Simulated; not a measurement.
# LaCu2, a composed functional: a self-consistent calculation at fixed positions

Program: an electronic-structure code (development build), plane waves with its own PAW datasets. The cell matches entry 1524225 of the Crystallography Open Database, at 0.981 times its volume per atom.

## Input

Lengths are in Å, energies in eV and positions fractional. Keys for the starting density, mixing and convergence are left out.

```yaml
crystal:
  lattice:
    - [2.158947, 3.739405, 0.0]
    - [-2.158947, 3.739405, 0.0]
    - [0.0, 0.0, 3.795175]
  atoms:
    - { symbol: La, position: [0.0, 0.0, 0.0] }
    - { symbol: Cu, position: [0.3333, 0.3334, 0.5] }
    - { symbol: Cu, position: [0.6666, 0.6667, 0.5] }
kpoints:
  mp_grid: { grid: [5, 5, 5], shift: [0.0, 0.0, 0.0] }
magnetization:
  spin_polarized: false
scf:
  occupations: { method: tetrahedron }
  lower_state_search: "off"
hamiltonian:
  pseudopotentials: { kind: paw }
  xc:
    exchange: { pbe: { weight: 1.0, kappa: 0.723, mu: 0.255 } }
    correlation: pbe
basis:
  ecutwfc: 420
```

## Result

- Free energy: -19559.7853 eV per cell, -6519.9284 eV per atom (its zero depends on the PAW datasets)
- Valence electrons: 49
- k-points at the start of the run: 27
- Spin: not polarised

Electrons near each atom are the smooth valence density's integral over a sphere (radii in Å: La 1.40, Cu 1.40). The spheres may overlap, only waves up to 11 Å⁻¹ are summed, and the values aren't ionic charges.

| Atom | Electrons |
|---|---|
| La 1 | 8.23 |
| Cu 2 | 18.54 |
| Cu 3 | 18.54 |

Long-wave Fourier components of the smooth valence density, as its integral over the cell times exp(-iG·r), in electrons:

| h k l | d, Å | Re | Im |
|---|---|---|---|
| 0 0 1 | 3.795 | -26.3 | 0.00 |
| 1 0 0 | 3.739 | -10.4 | -0.01 |
| 0 1 0 | 3.739 | -10.4 | 0.01 |
| 1 1 0 | 3.739 | -10.4 | 0.00 |
| 0 1 1 | 2.664 | 16.9 | 0.00 |
| 0 1 -1 | 2.664 | 16.9 | 0.00 |
| 1 0 1 | 2.664 | 16.9 | 0.00 |
| 1 0 -1 | 2.664 | 16.9 | 0.00 |
| 1 1 1 | 2.664 | 16.9 | 0.00 |
| 1 1 -1 | 2.664 | 16.9 | 0.00 |
| 1 -1 0 | 2.159 | 25.8 | 0.02 |
| 1 2 0 | 2.159 | 25.8 | -0.01 |
| 2 1 0 | 2.159 | 25.8 | 0.01 |
| 0 0 2 | 1.898 | 22.8 | 0.00 |

This state isn't known to be the ground state.
